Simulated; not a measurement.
# Sc2, r2SCAN: a self-consistent calculation at fixed positions

Program: an electronic-structure code (development build), plane waves with its own PAW datasets. The system is an isolated atom, molecule or cluster in a periodic box.

## Input

Lengths are in Å, energies in eV and positions fractional. Keys for the starting density, mixing and convergence are left out.

```yaml
crystal:
  lattice:
    - [14.56295, 0.0, 0.0]
    - [0.0, 10.682945, 0.0]
    - [0.0, 0.0, 12.21363]
  atoms:
    - { symbol: Sc, position: [0.878202, 0.667644, 0.867741] }
    - { symbol: Sc, position: [0.701795, 0.570234, 0.731222] }
kpoints:
  mp_grid: { grid: [1, 1, 1], shift: [0.0, 0.0, 0.0] }
magnetization:
  spin_polarized: false
scf:
  occupations: { method: fermi_dirac, width: 0.0427 }
  lower_state_search: "off"
hamiltonian:
  pseudopotentials: { kind: paw }
  xc: r2scan
basis:
  ecutwfc: 500
```

## Result

- Free energy: -4272.7965 eV per cell, -2136.3983 eV per atom (its zero depends on the PAW datasets)
- Energy extrapolated to zero smearing: -4272.7184 eV per cell
- Valence electrons: 22
- k-points at the start of the run: 1
- Spin: not polarised

Electrons near each atom are the smooth valence density's integral over a sphere (radii in Å: Sc 1.40). The spheres may overlap, only waves up to 11 Å⁻¹ are summed, and the values aren't ionic charges.

| Atom | Electrons |
|---|---|
| Sc 1 | 9.20 |
| Sc 2 | 9.20 |

Long-wave Fourier components of the smooth valence density, as its integral over the cell times exp(-iG·r), in electrons:

| h k l | d, Å | Re | Im |
|---|---|---|---|
| 1 0 0 | 14.563 | 4.49 | 17.5 |
| 0 0 1 | 12.214 | 5.82 | 18.1 |
| 0 1 0 | 10.683 | -14.4 | 13.4 |
| 1 0 1 | 9.358 | -9.53 | 6.00 |
| 1 0 -1 | 9.358 | 20.0 | 1.20 |
| 1 1 0 | 8.614 | -11.0 | -7.06 |
| 1 -1 0 | 8.614 | 9.20 | -17.0 |
| 0 1 1 | 8.041 | -12.7 | -7.17 |
| 0 1 -1 | 8.041 | 8.26 | 17.7 |
| 2 0 0 | 7.282 | -7.60 | 4.18 |
| 1 1 1 | 7.039 | 1.41 | -5.28 |
| 1 1 -1 | 7.039 | -13.4 | 11.0 |
| 1 -1 1 | 7.039 | 14.6 | 2.74 |
| 1 -1 -1 | 7.039 | -13.0 | -13.6 |

This state isn't known to be the ground state.
